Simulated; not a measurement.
# Ga3Mg3La3, a composed functional: a self-consistent calculation at fixed positions

Program: an electronic-structure code (development build), plane waves with its own PAW datasets. The cell matches entry 7222781 of the Crystallography Open Database, at 1.029 times its volume per atom.

## Input

Lengths are in Å, energies in eV and positions fractional. Keys for the starting density, mixing and convergence are left out.

```yaml
crystal:
  lattice:
    - [7.673745, 0.0, 0.0]
    - [-3.836872, 6.645663, 0.0]
    - [0.0, 0.0, 4.639375]
  atoms:
    - { symbol: Ga, position: [0.3333, 0.6667, 0.5] }
    - { symbol: Ga, position: [0.6667, 0.3333, 0.5] }
    - { symbol: Ga, position: [0.0, 0.0, 0.0] }
    - { symbol: Mg, position: [0.2415, 0.0, 0.5] }
    - { symbol: Mg, position: [0.7585, 0.7585, 0.5] }
    - { symbol: Mg, position: [0.0, 0.2415, 0.5] }
    - { symbol: La, position: [0.57829, 0.0, 0.0] }
    - { symbol: La, position: [0.42171, 0.42171, 0.0] }
    - { symbol: La, position: [0.0, 0.57829, 0.0] }
kpoints:
  mp_grid: { grid: [3, 3, 4], shift: [0.0, 0.0, 0.0] }
magnetization:
  spin_polarized: false
scf:
  occupations: { method: fermi_dirac, width: 0.0507 }
  lower_state_search: "off"
hamiltonian:
  pseudopotentials: { kind: paw }
  xc:
    exchange: { pbe: { weight: 1.0, kappa: 0.826, mu: 0.1043 } }
    correlation: { pbe: { weight: 1.0, beta: 0.0327 } }
basis:
  ecutwfc: 420
```

## Result

- Free energy: -35401.3747 eV per cell, -3933.4861 eV per atom (its zero depends on the PAW datasets)
- Energy extrapolated to zero smearing: -35401.3534 eV per cell
- Valence electrons: 102
- k-points at the start of the run: 12
- Spin: not polarised

Electrons near each atom are the smooth valence density's integral over a sphere (radii in Å: Ga 1.40, Mg 1.40, La 1.40). The spheres may overlap, only waves up to 11 Å⁻¹ are summed, and the values aren't ionic charges.

| Atom | Electrons |
|---|---|
| Ga 1 | 12.01 |
| Ga 2 | 12.01 |
| Ga 3 | 11.99 |
| Mg 4 | 8.89 |
| Mg 5 | 8.89 |
| Mg 6 | 8.89 |
| La 7 | 8.19 |
| La 8 | 8.19 |
| La 9 | 8.19 |

Long-wave Fourier components of the smooth valence density, as its integral over the cell times exp(-iG·r), in electrons:

| h k l | d, Å | Re | Im |
|---|---|---|---|
| 0 1 0 | 6.646 | 3.39 | 0.00 |
| 1 0 0 | 6.646 | 3.39 | 0.00 |
| 1 -1 0 | 6.646 | 3.38 | 0.00 |
| 0 0 1 | 4.639 | -15.5 | 0.00 |
| 1 1 0 | 3.837 | 17.2 | -4.77 |
| 2 -1 0 | 3.837 | 17.2 | 4.77 |
| 1 -2 0 | 3.837 | 17.2 | -4.77 |
| 0 1 1 | 3.804 | 7.60 | 0.00 |
| 0 1 -1 | 3.804 | 7.60 | 0.00 |
| 1 0 1 | 3.804 | 7.60 | 0.00 |
| 1 0 -1 | 3.804 | 7.60 | 0.00 |
| 1 -1 1 | 3.804 | 7.61 | 0.00 |
| 1 -1 -1 | 3.804 | 7.61 | 0.00 |
| 0 2 0 | 3.323 | 2.40 | 0.00 |

This state isn't known to be the ground state.
